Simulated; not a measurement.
# Ge2Zn2P4, r2SCAN: a self-consistent calculation at fixed positions

Program: an electronic-structure code (development build), plane waves with its own PAW datasets. The cell is strained, with displaced atoms. It was generated, and needn't be a real material.

## Input

Lengths are in Å, energies in eV and positions fractional. Keys for the starting density, mixing and convergence are left out.

```yaml
crystal:
  lattice:
    - [-0.033053, 5.618969, -0.012537]
    - [5.528031, -0.033053, 0.062994]
    - [2.685418, 2.805311, -5.459151]
  atoms:
    - { symbol: Ge, position: [0.515476, 0.464843, 0.000312] }
    - { symbol: Ge, position: [0.293795, 0.832749, 0.464079] }
    - { symbol: Zn, position: [0.994849, 0.982892, 0.9806] }
    - { symbol: Zn, position: [0.690706, 0.166705, 0.497043] }
    - { symbol: P, position: [0.381683, 0.389, 0.732554] }
    - { symbol: P, position: [0.613729, 0.126505, 0.238239] }
    - { symbol: P, position: [0.856101, 0.84535, 0.752797] }
    - { symbol: P, position: [0.114781, 0.640072, 0.249987] }
kpoints:
  mp_grid: { grid: [4, 4, 4], shift: [0.0, 0.0, 0.0] }
magnetization:
  spin_polarized: false
scf:
  occupations: { method: tetrahedron }
  lower_state_search: "off"
hamiltonian:
  pseudopotentials: { kind: paw }
  xc: r2scan
basis:
  ecutwfc: 500
```

## Result

- Free energy: -18292.7902 eV per cell, -2286.5988 eV per atom (its zero depends on the PAW datasets)
- Valence electrons: 72
- k-points at the start of the run: 36
- Spin: not polarised

Electrons near each atom are the smooth valence density's integral over a sphere (radii in Å: Ge 1.40, Zn 1.40, P 1.39). The spheres may overlap, only waves up to 11 Å⁻¹ are summed, and the values aren't ionic charges.

| Atom | Electrons |
|---|---|
| Ge 1 | 13.15 |
| Ge 2 | 13.28 |
| Zn 3 | 11.39 |
| Zn 4 | 11.55 |
| P 5 | 4.42 |
| P 6 | 5.43 |
| P 7 | 4.60 |
| P 8 | 4.30 |

Long-wave Fourier components of the smooth valence density, as the integral over the cell of the density times exp(-iG·r), in electrons:

| h k l | d, Å | Re | Im |
|---|---|---|---|
| 0 0 1 | 5.483 | 0.17 | -1.66 |
| 1 0 1 | 5.009 | 2.58 | 5.14 |
| 1 0 0 | 4.992 | -8.86 | -0.01 |
| 0 1 0 | 4.981 | 9.17 | 0.72 |
| 0 1 1 | 4.891 | -10.1 | -3.48 |
| 1 -1 0 | 3.963 | -0.14 | -6.05 |
| 1 1 1 | 3.917 | 5.12 | 1.70 |
| 1 -1 1 | 3.242 | 35.2 | 9.01 |
| 1 1 0 | 3.207 | 30.5 | 10.3 |
| 1 -1 -1 | 3.183 | 36.6 | -14.1 |
| 1 1 2 | 3.168 | 33.4 | 0.14 |
| 0 1 -1 | 3.081 | -11.1 | -1.27 |
| 1 0 2 | 3.070 | -3.05 | 1.77 |
| 1 0 -1 | 3.058 | 6.77 | 0.91 |

This state isn't known to be the ground state.
